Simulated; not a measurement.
# Mg4P6Br2, a composed functional: a self-consistent calculation at fixed positions

Program: an electronic-structure code (development build), plane waves with its own PAW datasets. The cell is a known structure type with other elements put in, at an estimated volume. It was generated, and needn't be a real material.

## Input

Lengths are in Å, energies in eV and positions fractional. Keys for the starting density, mixing and convergence are left out.

```yaml
crystal:
  lattice:
    - [3.843873, 4.333461, 0.0]
    - [3.843873, -4.333461, 0.0]
    - [1.365523, 0.0, -7.158315]
  atoms:
    - { symbol: Mg, position: [0.149, 0.851, 0.0] }
    - { symbol: Mg, position: [0.851, 0.149, 0.5] }
    - { symbol: Mg, position: [0.638, 0.35, 0.92] }
    - { symbol: Mg, position: [0.35, 0.638, 0.42] }
    - { symbol: P, position: [0.162, 0.07, 0.682] }
    - { symbol: P, position: [0.07, 0.162, 0.182] }
    - { symbol: P, position: [0.038, 0.446, 0.962] }
    - { symbol: P, position: [0.446, 0.038, 0.462] }
    - { symbol: P, position: [0.411, 0.321, 0.24] }
    - { symbol: P, position: [0.321, 0.411, 0.74] }
    - { symbol: Br, position: [0.598, 0.908, 0.004] }
    - { symbol: Br, position: [0.908, 0.598, 0.504] }
kpoints:
  mp_grid: { grid: [3, 3, 3], shift: [0.5, 0.5, 0.0] }
magnetization:
  spin_polarized: false
scf:
  occupations: { method: fermi_dirac }
  lower_state_search: "off"
hamiltonian:
  pseudopotentials: { kind: paw }
  xc: { exchange: pbe, correlation: lyp }
basis:
  ecutwfc: 420
```

## Result

- Free energy: -17810.9719 eV per cell, -1484.2477 eV per atom (its zero depends on the PAW datasets)
- Energy extrapolated to zero smearing: -17810.9718 eV per cell
- Valence electrons: 84
- k-points at the start of the run: 10
- Spin: not polarised

Electrons near each atom are the smooth valence density's integral over a sphere (radii in Å: Mg 1.40, P 1.39, Br 1.40). The spheres may overlap, only waves up to 11 Å⁻¹ are summed, and the values aren't ionic charges.

| Atom | Electrons |
|---|---|
| Mg 1 | 9.22 |
| Mg 2 | 9.22 |
| Mg 3 | 9.25 |
| Mg 4 | 9.25 |
| P 5 | 4.88 |
| P 6 | 4.88 |
| P 7 | 4.90 |
| P 8 | 4.90 |
| P 9 | 4.88 |
| P 10 | 4.88 |
| Br 11 | 6.19 |
| Br 12 | 6.19 |

Long-wave Fourier components of the smooth valence density, as its integral over the cell times exp(-iG·r), in electrons:

| h k l | d, Å | Re | Im |
|---|---|---|---|
| 0 1 0 | 5.694 | 0.36 | -6.71 |
| 1 0 0 | 5.694 | 0.36 | -6.71 |
| 0 1 1 | 4.798 | 5.72 | -0.96 |
| 1 0 1 | 4.798 | -5.72 | 0.96 |
| 1 -1 0 | 4.333 | -6.85 | 0.00 |
| 0 1 -1 | 4.178 | -1.94 | 2.35 |
| 1 0 -1 | 4.178 | 1.94 | -2.35 |
| 1 1 0 | 3.776 | 17.8 | 0.97 |
| 1 -1 1 | 3.707 | 6.62 | -17.1 |
| 1 -1 -1 | 3.707 | -6.62 | -17.1 |
| 0 0 2 | 3.579 | 27.3 | 10.5 |
| 0 1 2 | 3.244 | 3.26 | -2.32 |
| 1 0 2 | 3.244 | 3.26 | -2.32 |
| 1 1 2 | 2.881 | 10.4 | 9.60 |

This state isn't known to be the ground state.
